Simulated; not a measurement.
# Rb12Au12Ga8, r2SCAN: a self-consistent calculation at fixed positions

Program: an electronic-structure code (development build), plane waves with its own PAW datasets. The cell is a slab in vacuum. It was generated, and needn't be a real material.

## Input

Lengths are in Å, energies in eV and positions fractional. Keys for the starting density, mixing and convergence are left out.

```yaml
crystal:
  lattice:
    - [6.271139, 0.0, 0.0]
    - [-5.0e-05, -7.920634, 0.0]
    - [0.0, 0.0, 27.184412]
  atoms:
    - { symbol: Rb, position: [0.673085, 0.594718, 0.059529] }
    - { symbol: Rb, position: [0.15788, 0.922605, 0.236915] }
    - { symbol: Rb, position: [0.671547, 0.244732, 0.414393] }
    - { symbol: Rb, position: [0.16774, 0.556044, 0.589467] }
    - { symbol: Rb, position: [0.165692, 0.296394, 0.028873] }
    - { symbol: Rb, position: [0.67357, 0.611044, 0.206292] }
    - { symbol: Rb, position: [0.174049, 0.931402, 0.385239] }
    - { symbol: Rb, position: [0.665451, 0.235735, 0.561001] }
    - { symbol: Rb, position: [0.160537, 0.912632, 0.08999] }
    - { symbol: Rb, position: [0.666272, 0.227568, 0.263813] }
    - { symbol: Rb, position: [0.151878, 0.54493, 0.441892] }
    - { symbol: Rb, position: [0.665818, 0.849382, 0.619325] }
    - { symbol: Au, position: [0.915443, 0.264933, 0.145856] }
    - { symbol: Au, position: [0.398579, 0.576835, 0.325566] }
    - { symbol: Au, position: [0.90421, 0.89116, 0.502194] }
    - { symbol: Au, position: [0.413953, 0.203272, 0.68186] }
    - { symbol: Au, position: [0.41787, 0.262916, 0.14559] }
    - { symbol: Au, position: [0.91443, 0.576608, 0.324174] }
    - { symbol: Au, position: [0.41122, 0.887673, 0.501747] }
    - { symbol: Au, position: [0.913545, 0.214798, 0.679497] }
    - { symbol: Au, position: [0.655023, 0.106178, 0.057737] }
    - { symbol: Au, position: [0.168763, 0.419839, 0.23651] }
    - { symbol: Au, position: [0.66171, 0.73493, 0.412104] }
    - { symbol: Au, position: [0.174244, 0.041869, 0.59173] }
    - { symbol: Ga, position: [0.671641, 0.001954, 0.148501] }
    - { symbol: Ga, position: [0.162542, 0.321307, 0.326485] }
    - { symbol: Ga, position: [0.659447, 0.641041, 0.501371] }
    - { symbol: Ga, position: [0.156884, 0.965662, 0.680993] }
    - { symbol: Ga, position: [0.161867, 0.524337, 0.145275] }
    - { symbol: Ga, position: [0.673065, 0.840721, 0.323642] }
    - { symbol: Ga, position: [0.165699, 0.154783, 0.504147] }
    - { symbol: Ga, position: [0.665957, 0.467088, 0.681382] }
kpoints:
  mp_grid: { grid: [3, 3, 1], shift: [0.5, 0.0, 0.0] }
magnetization:
  spin_polarized: false
scf:
  occupations: { method: fermi_dirac }
  lower_state_search: "off"
hamiltonian:
  pseudopotentials: { kind: paw }
  xc: r2scan
basis:
  ecutwfc: 500
```

## Result

- Free energy: -227623.8363 eV per cell, -7113.2449 eV per atom (its zero depends on the PAW datasets)
- Energy extrapolated to zero smearing: -227623.5162 eV per cell
- Valence electrons: 440
- k-points at the start of the run: 5
- Spin: not polarised

Electrons near each atom are the smooth valence density's integral over a sphere (radii in Å: Rb 1.40, Au 1.40, Ga 1.40). The spheres may overlap, only waves up to 11 Å⁻¹ are summed, and the values aren't ionic charges.

| Atom | Electrons |
|---|---|
| Rb 1 | 7.44 |
| Rb 2 | 7.44 |
| Rb 3 | 7.44 |
| Rb 4 | 7.44 |
| Rb 5 | 7.47 |
| Rb 6 | 7.49 |
| Rb 7 | 7.49 |
| Rb 8 | 7.49 |
| Rb 9 | 7.48 |
| Rb 10 | 7.49 |
| Rb 11 | 7.49 |
| Rb 12 | 7.49 |
| Au 13 | 17.87 |
| Au 14 | 17.84 |
| Au 15 | 17.86 |
| Au 16 | 17.83 |
| Au 17 | 17.85 |
| Au 18 | 17.86 |
| Au 19 | 17.87 |
| Au 20 | 17.85 |
| Au 21 | 17.80 |
| Au 22 | 17.85 |
| Au 23 | 17.88 |
| Au 24 | 17.89 |
| Ga 25 | 11.96 |
| Ga 26 | 12.04 |
| Ga 27 | 12.09 |
| Ga 28 | 12.02 |
| Ga 29 | 11.98 |
| Ga 30 | 11.95 |
| Ga 31 | 11.96 |
| Ga 32 | 11.78 |

Long-wave Fourier components of the smooth valence density, as its integral over the cell times exp(-iG·r), in electrons:

| h k l | d, Å | Re | Im |
|---|---|---|---|
| 0 0 1 | 27.184 | -111 | -109 |
| 0 0 2 | 13.592 | -4.20 | -96.6 |
| 0 0 3 | 9.062 | 16.8 | -24.4 |
| 0 1 0 | 7.921 | 14.1 | -35.7 |
| 0 1 1 | 7.604 | -2.55 | 0.51 |
| 0 1 -1 | 7.604 | -36.3 | -104 |
| 0 1 2 | 6.843 | -27.9 | -6.08 |
| 0 1 -2 | 6.843 | 139 | 87.3 |
| 0 0 4 | 6.796 | -26.6 | 7.27 |
| 1 0 0 | 6.271 | 0.84 | -0.09 |
| 1 0 1 | 6.111 | -0.52 | 8.09 |
| 1 0 -1 | 6.111 | -7.79 | 7.47 |
| 0 1 3 | 5.963 | -27.4 | -23.8 |
| 0 1 -3 | 5.963 | -20.6 | -3.29 |

This state isn't known to be the ground state.
